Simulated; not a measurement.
# HSiTiCa, a composed functional: a self-consistent calculation at fixed positions

Program: an electronic-structure code (development build), plane waves with its own PAW datasets. The cell is a known structure type with other elements put in, at an estimated volume. It was generated, and needn't be a real material.

## Input

Lengths are in Å, energies in eV and positions fractional. Keys for the starting density, mixing and convergence are left out.

```yaml
crystal:
  lattice:
    - [3.999694, 0.0, 0.0]
    - [-1.999847, 3.46384, 0.0]
    - [0.0, 0.0, 4.656386]
  atoms:
    - { symbol: H, position: [0.6667, 0.3333, 0.925] }
    - { symbol: Si, position: [0.3333, 0.6667, 0.4337] }
    - { symbol: Ti, position: [0.6667, 0.3333, 0.5568], spin: 1.0 }
    - { symbol: Ca, position: [0.0, 0.0, 0.0] }
kpoints:
  mp_grid: { grid: [5, 5, 4], shift: [0, 0, 0] }
magnetization:
  spin_polarized: true
scf:
  occupations: { method: fermi_dirac, width: 0.1315 }
hamiltonian:
  pseudopotentials: { kind: paw }
  xc: { preset: r2scan0, exx: 0.149 }
basis:
  ecutwfc: 500
```

## Result

- Free energy: -4980.6996 eV per cell, -1245.1749 eV per atom (its zero depends on the PAW datasets)
- Energy extrapolated to zero smearing: -4980.6888 eV per cell
- Valence electrons: 27
- k-points at the start of the run: 33
- Spin: collinear
- Total spin moment of the cell: about 1.0 μB

Electrons near each atom are the smooth valence density's integral over a sphere (radii in Å: H 0.66, Si 1.40, Ti 1.40, Ca 1.40). The spheres may overlap, only waves up to 11 Å⁻¹ are summed, and the values aren't ionic charges. The spin moments are the program's own, from other spheres that don't overlap.

| Atom | Electrons | Spin moment, μB |
|---|---|---|
| H 1 | 0.74 | 0.00 |
| Si 2 | 3.71 | -0.07 |
| Ti 3 | 11.20 | 0.47 |
| Ca 4 | 8.48 | 0.03 |

Long-wave Fourier components of the smooth valence density, as its integral over the cell times exp(-iG·r), in electrons:

| h k l | d, Å | Re | Im |
|---|---|---|---|
| 0 0 1 | 4.656 | -2.97 | 2.70 |
| 1 0 0 | 3.464 | 1.02 | 6.27 |
| 0 1 0 | 3.464 | 1.02 | -6.27 |
| 1 -1 0 | 3.464 | 1.02 | -6.24 |
| 1 0 1 | 2.779 | 5.84 | -5.49 |
| 1 0 -1 | 2.779 | 11.1 | -3.02 |
| 0 1 1 | 2.779 | 11.1 | 3.02 |
| 0 1 -1 | 2.779 | 5.84 | 5.49 |
| 1 -1 1 | 2.779 | 11.1 | 3.06 |
| 1 -1 -1 | 2.779 | 5.85 | 5.44 |
| 0 0 2 | 2.328 | 9.38 | -2.92 |
| 1 1 0 | 2.000 | 8.97 | 0.00 |
| 2 -1 0 | 2.000 | 8.82 | 0.00 |
| 1 -2 0 | 2.000 | 8.82 | 0.00 |

This state isn't known to be the ground state.
